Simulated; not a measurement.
# Sb4Pt4Se4, a composed functional: a self-consistent calculation at fixed positions

Program: an electronic-structure code (development build), plane waves with its own PAW datasets. The cell is a known structure type with other elements put in, at an estimated volume. It was generated, and needn't be a real material.

## Input

Lengths are in Å, energies in eV and positions fractional. Keys for the starting density, mixing and convergence are left out.

```yaml
crystal:
  lattice:
    - [6.364784, 0.0, 0.0]
    - [0.0, 6.425099, 0.0]
    - [0.0, 0.0, 6.340446]
  atoms:
    - { symbol: Sb, position: [0.3833, 0.1364, 0.6168] }
    - { symbol: Sb, position: [0.6167, 0.8636, 0.1168] }
    - { symbol: Sb, position: [0.1167, 0.1364, 0.1168] }
    - { symbol: Sb, position: [0.8833, 0.8636, 0.6168] }
    - { symbol: Pt, position: [0.0086, 0.742, 0.0] }
    - { symbol: Pt, position: [0.9914, 0.258, 0.5] }
    - { symbol: Pt, position: [0.4914, 0.742, 0.5] }
    - { symbol: Pt, position: [0.5086, 0.258, 0.0] }
    - { symbol: Se, position: [0.6198, 0.3759, 0.382] }
    - { symbol: Se, position: [0.3802, 0.6241, 0.882] }
    - { symbol: Se, position: [0.8802, 0.3759, 0.882] }
    - { symbol: Se, position: [0.1198, 0.6241, 0.382] }
kpoints:
  mp_grid: { grid: [3, 3, 3], shift: [0.0, 0.0, 0.5] }
magnetization:
  spin_polarized: false
scf:
  occupations: { method: fermi_dirac }
  lower_state_search: "off"
hamiltonian:
  pseudopotentials: { kind: paw }
  xc:
    exchange: { pbe: { weight: 1.0, kappa: 0.782, mu: 0.1381 } }
    correlation: pbesol
basis:
  ecutwfc: 420
```

## Result

- Free energy: -97050.2599 eV per cell, -8087.5217 eV per atom (its zero depends on the PAW datasets)
- Energy extrapolated to zero smearing: -97050.1486 eV per cell
- Valence electrons: 196
- k-points at the start of the run: 8
- Spin: not polarised

Electrons near each atom are the smooth valence density's integral over a sphere (radii in Å: Sb 1.40, Pt 1.40, Se 1.40). The spheres may overlap, only waves up to 11 Å⁻¹ are summed, and the values aren't ionic charges.

| Atom | Electrons |
|---|---|
| Sb 1 | 13.12 |
| Sb 2 | 13.12 |
| Sb 3 | 13.12 |
| Sb 4 | 13.12 |
| Pt 5 | 17.06 |
| Pt 6 | 17.06 |
| Pt 7 | 17.06 |
| Pt 8 | 17.06 |
| Se 9 | 15.04 |
| Se 10 | 15.04 |
| Se 11 | 15.04 |
| Se 12 | 15.04 |

Long-wave Fourier components of the smooth valence density, as its integral over the cell times exp(-iG·r), in electrons:

| h k l | d, Å | Re | Im |
|---|---|---|---|
| 0 1 0 | 6.425 | -10.3 | 0.00 |
| 1 1 0 | 4.522 | 5.21 | 0.00 |
| 1 -1 0 | 4.522 | -5.21 | 0.00 |
| 1 1 1 | 3.682 | 1.38 | 15.4 |
| 1 1 -1 | 3.682 | -1.38 | 15.4 |
| 1 -1 1 | 3.682 | -1.38 | -15.4 |
| 1 -1 -1 | 3.682 | 1.38 | -15.4 |
| 0 2 0 | 3.212 | -50.7 | 0.00 |
| 2 0 0 | 3.182 | 52.3 | 0.00 |
| 0 0 2 | 3.170 | 53.3 | 8.01 |
| 1 2 0 | 2.868 | -51.5 | 0.00 |
| 1 -2 0 | 2.868 | 51.5 | 0.00 |
| 2 1 0 | 2.852 | -1.54 | 0.00 |
| 2 -1 0 | 2.852 | -1.54 | 0.00 |

This state isn't known to be the ground state.
